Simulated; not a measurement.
# K2GaCl6, r2SCAN: a self-consistent calculation at fixed positions

Program: an electronic-structure code (development build), plane waves with its own PAW datasets. The cell is a known structure type with other elements put in, at an estimated volume, with no exact symmetry. It was generated, and needn't be a real material.

## Input

Lengths are in Å, energies in eV and positions fractional. Keys for the starting density, mixing and convergence are left out.

```yaml
crystal:
  lattice:
    - [0.03515061, 5.17801811, 5.22016786]
    - [4.86501585, 0.00413185, 5.25118662]
    - [4.88865074, 5.23267276, -0.01950404]
  atoms:
    - { symbol: K, position: [0.271439, 0.234532, 0.253888] }
    - { symbol: K, position: [0.731881, 0.759986, 0.73364] }
    - { symbol: Ga, position: [0.993047, 0.987183, 0.999011] }
    - { symbol: Cl, position: [0.73685, 0.25105, 0.243098] }
    - { symbol: Cl, position: [0.246936, 0.743485, 0.238242] }
    - { symbol: Cl, position: [0.280821, 0.733629, 0.764815] }
    - { symbol: Cl, position: [0.78852, 0.219953, 0.76925] }
    - { symbol: Cl, position: [0.222541, 0.251196, 0.779463] }
    - { symbol: Cl, position: [0.742934, 0.757893, 0.249978] }
kpoints:
  mp_grid: { grid: [3, 3, 3], shift: [0.0, 0.0, 0.0] }
magnetization:
  spin_polarized: false
scf:
  occupations: { method: fermi_dirac }
  lower_state_search: "off"
hamiltonian:
  pseudopotentials: { kind: paw }
  xc: r2scan
basis:
  ecutwfc: 500
```

## Result

- Free energy: -13389.7210 eV per cell, -1487.7468 eV per atom (its zero depends on the PAW datasets)
- Energy extrapolated to zero smearing: -13389.5987 eV per cell
- Valence electrons: 73
- k-points at the start of the run: 14
- Spin: not polarised

Electrons near each atom are the smooth valence density's integral over a sphere (radii in Å: K 1.40, Ga 1.40, Cl 1.28). The spheres may overlap, only waves up to 11 Å⁻¹ are summed, and the values aren't ionic charges.

| Atom | Electrons |
|---|---|
| K 1 | 7.77 |
| K 2 | 7.77 |
| Ga 3 | 11.84 |
| Cl 4 | 6.12 |
| Cl 5 | 6.12 |
| Cl 6 | 6.15 |
| Cl 7 | 6.21 |
| Cl 8 | 6.12 |
| Cl 9 | 6.15 |

Long-wave Fourier components of the smooth valence density, as its integral over the cell times exp(-iG·r), in electrons:

| h k l | d, Å | Re | Im |
|---|---|---|---|
| 0 0 1 | 5.918 | 13.5 | -0.12 |
| 1 1 1 | 5.891 | 16.4 | 1.44 |
| 0 1 0 | 5.880 | 13.0 | 1.00 |
| 1 0 0 | 5.835 | 10.2 | 0.50 |
| 1 1 0 | 5.245 | 8.16 | 0.34 |
| 1 0 1 | 5.203 | 8.61 | 0.93 |
| 0 1 1 | 4.859 | 7.92 | -0.41 |
| 0 1 -1 | 3.712 | 12.6 | -0.68 |
| 2 1 1 | 3.676 | 12.2 | 1.66 |
| 1 1 2 | 3.572 | 12.7 | 2.27 |
| 1 2 1 | 3.569 | 12.3 | 3.82 |
| 1 0 -1 | 3.560 | 12.7 | -2.40 |
| 1 -1 0 | 3.531 | 12.7 | 3.27 |
| 1 1 -1 | 3.147 | 8.16 | 0.79 |

This state isn't known to be the ground state.
